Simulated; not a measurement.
# Na2C4Ag2N4, PBE: a self-consistent calculation at fixed positions

Program: an electronic-structure code (development build), plane waves with its own PAW datasets. The cell matches entry 2020359 of the Crystallography Open Database, at 1.032 times its volume per atom.

## Input

Lengths are in Å, energies in eV and positions fractional. Keys for the starting density, mixing and convergence are left out.

```yaml
crystal:
  lattice:
    - [0.0, 3.749394, 0.0]
    - [3.320891, -1.874697, 0.0]
    - [0.627078, 0.0, -17.518966]
  atoms:
    - { symbol: Na, position: [0.9611, 1.0, 0.25] }
    - { symbol: Na, position: [0.0389, 0.0, 0.75] }
    - { symbol: C, position: [0.8008, 0.3862, 0.8911] }
    - { symbol: C, position: [0.4146, 0.6138, 0.6089] }
    - { symbol: C, position: [0.1992, 0.6138, 0.1089] }
    - { symbol: C, position: [0.5854, 0.3862, 0.3911] }
    - { symbol: Ag, position: [0.5, 0.5, 0.5] }
    - { symbol: Ag, position: [0.0, 0.5, 0.0] }
    - { symbol: "N", position: [0.693, 0.3216, 0.8282] }
    - { symbol: "N", position: [0.3714, 0.6784, 0.6718] }
    - { symbol: "N", position: [0.307, 0.6784, 0.1718] }
    - { symbol: "N", position: [0.6286, 0.3216, 0.3282] }
kpoints:
  mp_grid: { grid: [6, 5, 1], shift: [0.5, 0.0, 0.5] }
magnetization:
  spin_polarized: false
scf:
  occupations: { method: fermi_dirac }
  lower_state_search: "off"
hamiltonian:
  pseudopotentials: { kind: paw }
  xc: pbe
basis:
  ecutwfc: 420
```

## Result

- Free energy: -20693.2390 eV per cell, -1724.4366 eV per atom (its zero depends on the PAW datasets)
- Energy extrapolated to zero smearing: -20693.2390 eV per cell
- Valence electrons: 92
- k-points at the start of the run: 15
- Spin: not polarised

Electrons near each atom are the smooth valence density's integral over a sphere (radii in Å: Na 1.40, C 1.06, Ag 1.40, N 1.02). The spheres may overlap, only waves up to 11 Å⁻¹ are summed, and the values aren't ionic charges.

| Atom | Electrons |
|---|---|
| Na 1 | 8.23 |
| Na 2 | 8.23 |
| C 3 | 4.61 |
| C 4 | 4.61 |
| C 5 | 4.61 |
| C 6 | 4.61 |
| Ag 7 | 18.23 |
| Ag 8 | 18.23 |
| N 9 | 5.32 |
| N 10 | 5.32 |
| N 11 | 5.32 |
| N 12 | 5.32 |

Long-wave Fourier components of the smooth valence density, as its integral over the cell times exp(-iG·r), in electrons:

| h k l | d, Å | Re | Im |
|---|---|---|---|
| 0 0 2 | 8.759 | 11.2 | 0.00 |
| 0 0 4 | 4.380 | 28.4 | 0.00 |
| 0 1 0 | 3.319 | -27.1 | 0.00 |
| 1 0 0 | 3.265 | 3.05 | 0.00 |
| 1 -1 0 | 3.265 | 3.05 | 0.00 |
| 1 0 1 | 3.220 | 32.7 | 0.00 |
| 1 -1 -1 | 3.220 | -32.7 | 0.00 |
| 1 0 -1 | 3.199 | 31.3 | 0.00 |
| 1 -1 1 | 3.199 | -31.3 | 0.00 |
| 0 1 2 | 3.141 | -21.1 | 0.00 |
| 1 0 2 | 3.077 | -25.6 | 0.00 |
| 1 -1 -2 | 3.077 | -25.6 | 0.00 |
| 0 1 -2 | 3.067 | -53.4 | 0.00 |
| 1 0 -2 | 3.042 | 6.54 | 0.00 |

This state isn't known to be the ground state.
